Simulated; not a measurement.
# CuRhF6, PBEsol +U: a self-consistent calculation at fixed positions

Program: an electronic-structure code (development build), plane waves with its own PAW datasets. The cell is a known structure type with other elements put in, then strained and with its atoms displaced. It was generated, and needn't be a real material.

## Input

Lengths are in Å, energies in eV and positions fractional. Keys for the starting density, mixing and convergence are left out.

```yaml
crystal:
  lattice:
    - [2.580873, 4.584916, -0.230939]
    - [-2.514198, 4.546421, -0.14518]
    - [-0.099432, -3.239279, 4.539964]
  symmetry: { detect: false, time_reversal: true }
  atoms:
    - { symbol: Cu, position: [0.503456, 0.513076, 0.50508], spin: 1.0 }
    - { symbol: Rh, position: [0.996334, 0.993784, 0.00208], spin: 1.0 }
    - { symbol: F, position: [0.237923, 0.893042, 0.763298] }
    - { symbol: F, position: [0.650834, 0.222649, 0.757948] }
    - { symbol: F, position: [0.897504, 0.621381, 0.764059] }
    - { symbol: F, position: [0.749177, 0.124666, 0.244953] }
    - { symbol: F, position: [0.370759, 0.774637, 0.249792] }
    - { symbol: F, position: [0.115731, 0.352729, 0.237188] }
kpoints:
  mp_grid: { grid: [4, 4, 4], shift: [0.0, 0.5, 0.0] }
magnetization:
  spin_polarized: true
scf:
  occupations: { method: cold, width: 0.0409 }
  lower_state_search: standard
hamiltonian:
  pseudopotentials: { kind: paw }
  xc: pbesol
  hubbard:
    projectors: all-electron-ortho-atomic
    sites:
      - { species: Cu, l: d, u_eff: 6.71 }
      - { species: Rh, l: d, u_eff: 0.76 }
    double_counting: amf
basis:
  ecutwfc: 420
```

## Result

- Free energy: -17726.4195 eV per cell, -2215.8024 eV per atom (its zero depends on the PAW datasets)
- Energy extrapolated to zero smearing: -17726.4195 eV per cell
- Valence electrons: 78
- k-points at the start of the run: 32
- Spin: collinear
- Total spin moment of the cell: about 0.0 μB

Electrons near each atom are the smooth valence density's integral over a sphere (radii in Å: Cu 1.40, Rh 1.40, F 0.96). The spheres may overlap, only waves up to 11 Å⁻¹ are summed, and the values aren't ionic charges. The spin moments are the program's own, from other spheres that don't overlap.

| Atom | Electrons | Spin moment, μB |
|---|---|---|
| Cu 1 | 18.35 | -0.87 |
| Rh 2 | 17.39 | 0.48 |
| F 3 | 6.66 | -0.02 |
| F 4 | 6.75 | 0.09 |
| F 5 | 6.76 | 0.04 |
| F 6 | 6.67 | -0.02 |
| F 7 | 6.74 | 0.08 |
| F 8 | 6.75 | 0.04 |

Long-wave Fourier components of the smooth valence density, as its integral over the cell times exp(-iG·r), in electrons:

| h k l | d, Å | Re | Im |
|---|---|---|---|
| 1 1 -1 | 4.421 | -1.12 | 1.75 |
| 0 0 1 | 4.401 | -1.01 | 0.30 |
| 0 1 0 | 4.177 | -0.07 | 0.64 |
| 1 0 0 | 4.144 | -1.11 | 0.79 |
| 1 0 -1 | 3.829 | 33.1 | -0.92 |
| 0 1 -1 | 3.694 | 32.2 | -0.09 |
| 1 1 0 | 3.607 | 31.2 | -1.91 |
| 1 1 -2 | 2.787 | 19.4 | 0.58 |
| 0 1 1 | 2.630 | 18.4 | -1.58 |
| 2 1 -1 | 2.622 | 9.27 | -0.78 |
| 1 2 -1 | 2.593 | 9.21 | -1.85 |
| 1 0 1 | 2.569 | 18.8 | 0.49 |
| 1 -1 0 | 2.546 | 7.11 | 0.75 |
| 2 1 -2 | 2.348 | 17.3 | 1.48 |

This state isn't known to be the ground state.
